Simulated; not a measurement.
# Zr3Cd2, r2SCAN: a self-consistent calculation at fixed positions

Program: an electronic-structure code (development build), plane waves with its own PAW datasets. The cell is strained, with displaced atoms. It was generated, and needn't be a real material.

## Input

Lengths are in Å, energies in eV and positions fractional. Keys for the starting density, mixing and convergence are left out.

```yaml
crystal:
  lattice:
    - [7.903103, -0.016359, 0.127744]
    - [-0.01357, 6.192946, -0.014824]
    - [0.086138, -0.01205, 5.469454]
  atoms:
    - { symbol: Zr, position: [0.530418, 0.01136, 0.015085] }
    - { symbol: Cd, position: [0.502695, 0.50201, 0.524045] }
    - { symbol: Zr, position: [0.988588, 0.018182, 0.510149] }
    - { symbol: Cd, position: [0.486292, 0.018275, 0.508323] }
    - { symbol: Zr, position: [0.003743, 0.969448, 0.004967] }
kpoints:
  mp_grid: { grid: [3, 3, 4], shift: [0.0, 0.0, 0.0] }
magnetization:
  spin_polarized: false
scf:
  occupations: { method: methfessel_paxton, width: 0.0283 }
  lower_state_search: "off"
hamiltonian:
  pseudopotentials: { kind: paw }
  xc: r2scan
basis:
  ecutwfc: 500
```

## Result

- Free energy: -29110.7057 eV per cell, -5822.1411 eV per atom (its zero depends on the PAW datasets)
- Energy extrapolated to zero smearing: -29110.7052 eV per cell
- Valence electrons: 76
- k-points at the start of the run: 19
- Spin: not polarised

Electrons near each atom are the smooth valence density's integral over a sphere (radii in Å: Zr 1.40, Cd 1.40). The spheres may overlap, only waves up to 11 Å⁻¹ are summed, and the values aren't ionic charges.

| Atom | Electrons |
|---|---|
| Zr 1 | 9.72 |
| Cd 2 | 18.52 |
| Zr 3 | 9.94 |
| Cd 4 | 18.82 |
| Zr 5 | 9.93 |

Long-wave Fourier components of the smooth valence density, as its integral over the cell times exp(-iG·r), in electrons:

| h k l | d, Å | Re | Im |
|---|---|---|---|
| 1 0 0 | 7.900 | -26.6 | 1.23 |
| 0 1 0 | 6.193 | 29.3 | -1.80 |
| 0 0 1 | 5.467 | -25.5 | 2.97 |
| 1 -1 0 | 4.884 | 8.98 | -2.61 |
| 1 1 0 | 4.864 | 9.04 | 3.36 |
| 1 0 1 | 4.564 | 25.0 | -0.35 |
| 1 0 -1 | 4.430 | 24.6 | 4.24 |
| 0 1 -1 | 4.108 | 7.43 | 5.35 |
| 0 1 1 | 4.090 | 7.62 | 1.26 |
| 2 0 0 | 3.950 | 52.8 | 0.22 |
| 1 -1 1 | 3.685 | -6.98 | 3.67 |
| 1 1 1 | 3.663 | -6.41 | 5.64 |
| 1 1 -1 | 3.605 | -6.85 | 0.86 |
| 1 -1 -1 | 3.601 | -7.09 | -1.13 |

This state isn't known to be the ground state.
